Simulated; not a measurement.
# S2Yb2F2, PBE +U: a self-consistent calculation at fixed positions

Program: an electronic-structure code (development build), plane waves with its own PAW datasets. The cell is a known structure type with other elements put in, at an estimated volume. It was generated, and needn't be a real material.

## Input

Lengths are in Å, energies in eV and positions fractional. Keys for the starting density, mixing and convergence are left out.

```yaml
crystal:
  lattice:
    - [4.00300384, 0.0, 0.0]
    - [-2.00150192, 3.46670853, 0.0]
    - [-2.00150192, 1.15556917, 8.2683394]
  atoms:
    - { symbol: S, position: [0.3911, 0.6089, 0.1733] }
    - { symbol: S, position: [0.6089, 0.3911, 0.8267] }
    - { symbol: Yb, position: [0.5, 0.5, 0.5] }
    - { symbol: F, position: [0.1673, 0.8327, 0.5019] }
    - { symbol: F, position: [0.8327, 0.1673, 0.4981] }
    - { symbol: Yb, position: [0.0, 0.0, 0.0] }
kpoints:
  mp_grid: { grid: [5, 5, 2], shift: [0.0, 0.0, 0.0] }
magnetization:
  spin_polarized: true
scf:
  occupations: { method: gaussian, width: 0.0331 }
hamiltonian:
  pseudopotentials: { kind: paw }
  xc: pbe
  hubbard:
    projectors: all-electron-ortho-atomic
    sites:
      - { species: Yb, l: f, u_eff: 4.31 }
      - { species: S, l: p, u_eff: 0.0 }
    v: [{ species: [Yb, S], l: [f, p], v: 0.69, r_cut: 3.242 }]
basis:
  ecutwfc: 420
```

## Result

- Free energy: -31019.3809 eV per cell, -5169.8968 eV per atom (its zero depends on the PAW datasets)
- Energy extrapolated to zero smearing: -31019.3803 eV per cell
- Valence electrons: 74
- k-points at the start of the run: 18
- Spin: collinear
- Total spin moment of the cell: about -0.1 μB

Electrons near each atom are the smooth valence density's integral over a sphere (radii in Å: S 1.32, Yb 1.40, F 0.96). The spheres may overlap, only waves up to 11 Å⁻¹ are summed, and the values aren't ionic charges. The spin moments are the program's own, from other spheres that don't overlap.

| Atom | Electrons | Spin moment, μB |
|---|---|---|
| S 1 | 5.42 | -0.07 |
| S 2 | 5.42 | -0.07 |
| Yb 3 | 21.88 | 0.86 |
| F 4 | 6.75 | 0.01 |
| F 5 | 6.75 | 0.01 |
| Yb 6 | 21.92 | -0.76 |

Long-wave Fourier components of the smooth valence density, as its integral over the cell times exp(-iG·r), in electrons:

| h k l | d, Å | Re | Im |
|---|---|---|---|
| 0 0 1 | 8.268 | -8.54 | 0.00 |
| 0 0 2 | 4.134 | 45.8 | 0.00 |
| 1 0 0 | 3.433 | 0.76 | 0.00 |
| 1 -1 -1 | 3.433 | 0.76 | 0.00 |
| 0 1 0 | 3.433 | 0.76 | 0.00 |
| 1 0 -1 | 3.339 | 29.9 | 0.00 |
| 1 -1 0 | 3.339 | 29.9 | 0.00 |
| 0 1 1 | 3.339 | 29.9 | 0.00 |
| 0 1 -1 | 3.026 | 22.3 | 0.00 |
| 1 0 1 | 3.026 | 22.3 | 0.00 |
| 1 -1 -2 | 3.026 | 22.3 | 0.00 |
| 1 0 -2 | 2.842 | 10.2 | 0.00 |
| 1 -1 1 | 2.842 | 10.2 | 0.00 |
| 0 1 2 | 2.842 | 10.2 | 0.00 |

This state isn't known to be the ground state.
